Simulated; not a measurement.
# Mg2Co4O8, a composed functional: a self-consistent calculation at fixed positions

Program: an electronic-structure code (development build), plane waves with its own PAW datasets. The cell is a slab in vacuum. It was generated, and needn't be a real material.

## Input

Lengths are in Å, energies in eV and positions fractional. Keys for the starting density, mixing and convergence are left out.

```yaml
crystal:
  lattice:
    - [5.812955, 0.0, 0.0]
    - [2.905035, -5.015102, 0.0]
    - [0.0, 0.0, 20.70756203]
  atoms:
    - { symbol: Mg, position: [0.15831, 0.15721, 0.49587597] }
    - { symbol: Mg, position: [0.483004, 0.511763, 0.5548622] }
    - { symbol: Co, position: [0.643517, 0.6753, 0.42223287] }
    - { symbol: Co, position: [0.692222, 0.141414, 0.41163182] }
    - { symbol: Co, position: [0.787816, 0.867674, 0.52333359] }
    - { symbol: Co, position: [0.126678, 0.688109, 0.41047807] }
    - { symbol: O, position: [0.682862, 0.66007, 0.57612577] }
    - { symbol: O, position: [0.971512, 0.51946, 0.46261337] }
    - { symbol: O, position: [0.564643, 0.466609, 0.4653849] }
    - { symbol: O, position: [0.506909, 0.005637, 0.4674566] }
    - { symbol: O, position: [0.621038, 0.168147, 0.57854192] }
    - { symbol: O, position: [0.001904, 0.992759, 0.46230177] }
    - { symbol: O, position: [0.152942, 0.669339, 0.58310808] }
    - { symbol: O, position: [0.191259, 0.163866, 0.58952194] }
kpoints:
  mp_grid: { grid: [4, 4, 1], shift: [0.0, 0.5, 0.0] }
magnetization:
  spin_polarized: false
scf:
  occupations: { method: fermi_dirac }
  lower_state_search: "off"
hamiltonian:
  pseudopotentials: { kind: paw }
  xc: { exchange: r2scan, correlation: pbe }
efield:
  axis: 3
  dipole_correction: true
basis:
  ecutwfc: 500
```

## Result

- Free energy: -28907.0112 eV per cell, -2064.7865 eV per atom (its zero depends on the PAW datasets)
- Energy extrapolated to zero smearing: -28906.7724 eV per cell
- Valence electrons: 136
- k-points at the start of the run: 8
- Spin: not polarised

Electrons near each atom are the smooth valence density's integral over a sphere (radii in Å: Mg 1.40, Co 1.39, O 0.95). The spheres may overlap, only waves up to 11 Å⁻¹ are summed, and the values aren't ionic charges.

| Atom | Electrons |
|---|---|
| Mg 1 | 10.50 |
| Mg 2 | 10.99 |
| Co 3 | 17.37 |
| Co 4 | 16.76 |
| Co 5 | 17.15 |
| Co 6 | 16.57 |
| O 7 | 5.50 |
| O 8 | 5.71 |
| O 9 | 5.74 |
| O 10 | 5.79 |
| O 11 | 5.50 |
| O 12 | 5.78 |
| O 13 | 5.45 |
| O 14 | 5.25 |

Long-wave Fourier components of the smooth valence density, as its integral over the cell times exp(-iG·r), in electrons:

| h k l | d, Å | Re | Im |
|---|---|---|---|
| 0 0 1 | 20.708 | -123 | -13.6 |
| 0 0 2 | 10.354 | 89.3 | 22.7 |
| 0 0 3 | 6.902 | -44.6 | -24.8 |
| 0 0 4 | 5.177 | 1.95 | 19.9 |
| 1 0 0 | 5.030 | -5.02 | 24.1 |
| 1 1 0 | 5.029 | 1.13 | 18.6 |
| 0 1 0 | 5.015 | 3.37 | 19.8 |
| 1 0 1 | 4.888 | 11.2 | -23.8 |
| 1 0 -1 | 4.888 | -2.46 | -20.7 |
| 1 1 1 | 4.887 | 5.06 | -19.6 |
| 1 1 -1 | 4.887 | -4.71 | -11.9 |
| 0 1 1 | 4.874 | 1.84 | -17.9 |
| 0 1 -1 | 4.874 | -9.55 | -17.5 |
| 1 0 2 | 4.524 | -13.6 | 20.0 |

This state isn't known to be the ground state.
